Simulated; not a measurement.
# O4Au2In2Co, PBE: a self-consistent calculation at fixed positions

Program: an electronic-structure code (development build), plane waves with its own PAW datasets. The cell is a crystal's, with a point defect. It was generated, and needn't be a real material.

## Input

Lengths are in Å, energies in eV and positions fractional. Keys for the starting density, mixing and convergence are left out.

```yaml
crystal:
  lattice:
    - [1.73196, 2.949551, -0.068795]
    - [-1.639213, 2.896003, -0.036277]
    - [-0.122125, -0.227833, 12.58702]
  atoms:
    - { symbol: O, position: [0.34023, 0.271803, 0.085339] }
    - { symbol: O, position: [0.611462, 0.717399, 0.586392] }
    - { symbol: O, position: [0.286145, 0.357266, 0.414232] }
    - { symbol: O, position: [0.661827, 0.723921, 0.919598] }
    - { symbol: Au, position: [0.3537, 0.313372, 0.265498] }
    - { symbol: Au, position: [0.697904, 0.632852, 0.748063] }
    - { symbol: In, position: [0.109734, 0.94385, 0.001144] }
    - { symbol: In, position: [0.972254, 0.997553, 0.507741] }
    - { symbol: Co, position: [0.739131, 0.554023, 0.358811] }
kpoints:
  mp_grid: { grid: [6, 6, 2], shift: [0.0, 0.5, 0.5] }
magnetization:
  spin_polarized: false
scf:
  occupations: { method: gaussian, width: 0.0152 }
  lower_state_search: "off"
hamiltonian:
  pseudopotentials: { kind: paw }
  xc: pbe
basis:
  ecutwfc: 420
```

## Result

- Free energy: -44881.0750 eV per cell, -4986.7861 eV per atom (its zero depends on the PAW datasets)
- Energy extrapolated to zero smearing: -44881.0750 eV per cell
- Valence electrons: 105
- k-points at the start of the run: 36
- Spin: not polarised

Electrons near each atom are the smooth valence density's integral over a sphere (radii in Å: O 0.95, Au 1.40, In 1.40, Co 1.39). The spheres may overlap, only waves up to 11 Å⁻¹ are summed, and the values aren't ionic charges.

| Atom | Electrons |
|---|---|
| O 1 | 5.67 |
| O 2 | 5.69 |
| O 3 | 5.89 |
| O 4 | 5.67 |
| Au 5 | 18.44 |
| Au 6 | 17.77 |
| In 7 | 11.85 |
| In 8 | 11.75 |
| Co 9 | 18.14 |

Long-wave Fourier components of the smooth valence density, as its integral over the cell times exp(-iG·r), in electrons:

| h k l | d, Å | Re | Im |
|---|---|---|---|
| 0 0 1 | 12.579 | -12.4 | -12.4 |
| 0 0 2 | 6.290 | -3.41 | 16.8 |
| 0 0 3 | 4.193 | 18.3 | -6.21 |
| 0 0 4 | 3.145 | 17.7 | -10.6 |
| 1 0 0 | 2.959 | -7.49 | 9.67 |
| 1 1 0 | 2.920 | -11.8 | -13.7 |
| 1 0 -1 | 2.902 | 16.6 | -14.7 |
| 0 1 0 | 2.880 | -14.3 | 5.58 |
| 1 1 -1 | 2.867 | -15.8 | -0.02 |
| 1 0 1 | 2.858 | -17.7 | -8.81 |
| 1 1 1 | 2.823 | 17.0 | 6.61 |
| 0 1 -1 | 2.808 | 32.2 | -6.96 |
| 0 1 1 | 2.806 | -13.8 | 6.92 |
| 1 0 -2 | 2.713 | 27.8 | -7.25 |

This state isn't known to be the ground state.
